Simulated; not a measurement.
# Na6Al2P4, r2SCAN: a self-consistent calculation at fixed positions

Program: an electronic-structure code (development build), plane waves with its own PAW datasets. The cell matches entry 8103898 of the Crystallography Open Database, at 1.045 times its volume per atom.

## Input

Lengths are in Å, energies in eV and positions fractional. Keys for the starting density, mixing and convergence are left out.

```yaml
crystal:
  lattice:
    - [0.0, 0.0, 6.16637]
    - [6.872606, 0.0, 0.0]
    - [3.436303, 6.694017, -3.083185]
  atoms:
    - { symbol: Na, position: [0.25, 0.5, 0.0] }
    - { symbol: Na, position: [0.75, 0.5, 0.0] }
    - { symbol: Al, position: [0.25, 0.0, 0.0] }
    - { symbol: Al, position: [0.75, 0.0, 0.0] }
    - { symbol: P, position: [0.10055, 0.09575, 0.2011] }
    - { symbol: P, position: [0.89945, 0.90425, 0.7989] }
    - { symbol: P, position: [0.39945, 0.29685, 0.7989] }
    - { symbol: P, position: [0.60055, 0.70315, 0.2011] }
    - { symbol: Na, position: [0.30794, 0.00409, 0.61588] }
    - { symbol: Na, position: [0.69206, 0.99591, 0.38412] }
    - { symbol: Na, position: [0.19206, 0.61997, 0.38412] }
    - { symbol: Na, position: [0.80794, 0.38003, 0.61588] }
kpoints:
  mp_grid: { grid: [3, 3, 3], shift: [0.0, 0.0, 0.0] }
magnetization:
  spin_polarized: false
scf:
  occupations: { method: fermi_dirac }
  lower_state_search: "off"
hamiltonian:
  pseudopotentials: { kind: paw }
  xc: r2scan
basis:
  ecutwfc: 500
```

## Result

- Free energy: -13056.9182 eV per cell, -1088.0765 eV per atom (its zero depends on the PAW datasets)
- Energy extrapolated to zero smearing: -13056.9182 eV per cell
- Valence electrons: 80
- k-points at the start of the run: 8
- Spin: not polarised

Electrons near each atom are the smooth valence density's integral over a sphere (radii in Å: Na 1.40, Al 1.40, P 1.39). The spheres may overlap, only waves up to 11 Å⁻¹ are summed, and the values aren't ionic charges.

| Atom | Electrons |
|---|---|
| Na 1 | 8.31 |
| Na 2 | 8.31 |
| Al 3 | 2.16 |
| Al 4 | 2.16 |
| P 5 | 4.53 |
| P 6 | 4.53 |
| P 7 | 4.53 |
| P 8 | 4.53 |
| Na 9 | 8.23 |
| Na 10 | 8.23 |
| Na 11 | 8.23 |
| Na 12 | 8.23 |

Long-wave Fourier components of the smooth valence density, as the integral over the cell of the density times exp(-iG·r), in electrons:

| h k l | d, Å | Re | Im |
|---|---|---|---|
| 0 0 1 | 6.694 | 1.39 | 0.00 |
| 0 1 0 | 6.114 | -3.44 | 0.00 |
| 0 1 1 | 6.114 | -3.44 | 0.00 |
| 1 1 1 | 3.785 | 7.51 | 0.00 |
| 1 -1 0 | 3.785 | -7.51 | 0.00 |
| 1 1 -1 | 3.785 | -7.51 | 0.00 |
| 1 -1 -2 | 3.785 | 7.51 | 0.00 |
| 0 1 2 | 3.743 | -23.7 | 0.00 |
| 0 1 -1 | 3.743 | -23.7 | 0.00 |
| 0 2 1 | 3.436 | -11.8 | 0.00 |
| 0 0 2 | 3.347 | 11.0 | 0.00 |
| 2 0 -1 | 3.083 | 20.3 | 0.00 |
| 0 2 0 | 3.057 | 26.7 | 0.00 |
| 0 2 2 | 3.057 | 26.7 | 0.00 |

This state isn't known to be the ground state.
